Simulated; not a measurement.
# F2S2Er2, r2SCAN: a self-consistent calculation at fixed positions

Program: an electronic-structure code (development build), plane waves with its own PAW datasets. The cell is strained, with displaced atoms. It was generated, and needn't be a real material.

## Input

Lengths are in Å, energies in eV and positions fractional. Keys for the starting density, mixing and convergence are left out.

```yaml
crystal:
  lattice:
    - [3.885338, 0.025088, 0.020663]
    - [0.025088, 3.849632, 0.02165]
    - [0.037582, 0.039376, 7.09705]
  atoms:
    - { symbol: F, position: [0.738783, 0.256926, 0.001353] }
    - { symbol: F, position: [0.266108, 0.780745, 0.995107] }
    - { symbol: S, position: [0.236132, 0.260442, 0.645347] }
    - { symbol: S, position: [0.746241, 0.774743, 0.345337] }
    - { symbol: Er, position: [0.232029, 0.254382, 0.232352] }
    - { symbol: Er, position: [0.779249, 0.753753, 0.783234] }
kpoints:
  mp_grid: { grid: [5, 5, 3], shift: [0.0, 0.5, 0.5] }
magnetization:
  spin_polarized: false
scf:
  occupations: { method: fermi_dirac }
  lower_state_search: "off"
hamiltonian:
  pseudopotentials: { kind: paw }
  xc: r2scan
basis:
  ecutwfc: 500
```

## Result

- Free energy: -27636.5216 eV per cell, -4606.0869 eV per atom (its zero depends on the PAW datasets)
- Energy extrapolated to zero smearing: -27636.1405 eV per cell
- Valence electrons: 70
- k-points at the start of the run: 38
- Spin: not polarised

Electrons near each atom are the smooth valence density's integral over a sphere (radii in Å: F 0.96, S 1.32, Er 1.40). The spheres may overlap, only waves up to 11 Å⁻¹ are summed, and the values aren't ionic charges.

| Atom | Electrons |
|---|---|
| F 1 | 6.74 |
| F 2 | 6.74 |
| S 3 | 5.33 |
| S 4 | 5.33 |
| Er 5 | 19.76 |
| Er 6 | 19.75 |

Long-wave Fourier components of the smooth valence density, as its integral over the cell times exp(-iG·r), in electrons:

| h k l | d, Å | Re | Im |
|---|---|---|---|
| 0 0 1 | 7.096 | 13.6 | -0.34 |
| 1 0 0 | 3.885 | 4.11 | -0.16 |
| 0 1 0 | 3.849 | 1.19 | -0.16 |
| 0 0 2 | 3.548 | -20.4 | 3.10 |
| 1 0 1 | 3.423 | -25.3 | 2.97 |
| 0 1 1 | 3.399 | -24.9 | 1.80 |
| 1 0 -1 | 3.393 | 24.4 | 0.31 |
| 0 1 -1 | 3.368 | 26.3 | 1.33 |
| 1 1 0 | 2.752 | -21.1 | 0.52 |
| 1 -1 0 | 2.717 | 20.6 | -0.61 |
| 1 0 2 | 2.634 | -16.2 | 1.11 |
| 0 1 2 | 2.623 | -11.7 | 1.18 |
| 1 0 -2 | 2.606 | 6.86 | 0.32 |
| 0 1 -2 | 2.595 | 13.0 | -0.20 |

This state isn't known to be the ground state.
